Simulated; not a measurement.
# BrSm, r2SCAN: a self-consistent calculation at fixed positions

Program: an electronic-structure code (development build), plane waves with its own PAW datasets. The cell is a known structure type with other elements put in, at an estimated volume. It was generated, and needn't be a real material.

## Input

Lengths are in Å, energies in eV and positions fractional. Keys for the starting density, mixing and convergence are left out.

```yaml
crystal:
  lattice:
    - [3.900236, 0.0, 0.0]
    - [0.0, 3.900236, 0.0]
    - [0.0, 0.0, 3.900236]
  atoms:
    - { symbol: Br, position: [0.0, 0.0, 0.0] }
    - { symbol: Sm, position: [0.5, 0.5, 0.5] }
kpoints:
  mp_grid: { grid: [5, 5, 5], shift: [0.0, 0.0, 0.0] }
magnetization:
  spin_polarized: false
scf:
  occupations: { method: gaussian, width: 0.1563 }
  lower_state_search: standard
hamiltonian:
  pseudopotentials: { kind: paw }
  xc: r2scan
basis:
  ecutwfc: 500
```

## Result

- Free energy: -11048.3323 eV per cell, -5524.1661 eV per atom (its zero depends on the PAW datasets)
- Energy extrapolated to zero smearing: -11048.3177 eV per cell
- Valence electrons: 23
- k-points at the start of the run: 63 (the crystal's symmetry wasn't imposed)
- Spin: not polarised

Electrons near each atom are the smooth valence density's integral over a sphere (radii in Å: Br 1.40, Sm 1.40). The spheres may overlap, only waves up to 11 Å⁻¹ are summed, and the values aren't ionic charges.

| Atom | Electrons |
|---|---|
| Br 1 | 6.11 |
| Sm 2 | 13.77 |

Long-wave Fourier components of the smooth valence density, as its integral over the cell times exp(-iG·r), in electrons:

| h k l | d, Å | Re | Im |
|---|---|---|---|
| 0 0 1 | 3.900 | -6.65 | 0.00 |
| 0 1 0 | 3.900 | -6.65 | 0.00 |
| 1 0 0 | 3.900 | -6.65 | 0.00 |
| 0 1 1 | 2.758 | 10.5 | 0.00 |
| 0 1 -1 | 2.758 | 10.5 | 0.00 |
| 1 0 1 | 2.758 | 10.5 | 0.00 |
| 1 0 -1 | 2.758 | 10.5 | 0.00 |
| 1 1 0 | 2.758 | 10.5 | 0.00 |
| 1 -1 0 | 2.758 | 10.5 | 0.00 |
| 1 1 1 | 2.252 | -4.94 | 0.00 |
| 1 1 -1 | 2.252 | -4.90 | 0.00 |
| 1 -1 1 | 2.252 | -4.90 | 0.00 |
| 1 -1 -1 | 2.252 | -4.90 | 0.00 |
| 0 0 2 | 1.950 | 5.73 | 0.00 |

This state isn't known to be the ground state.
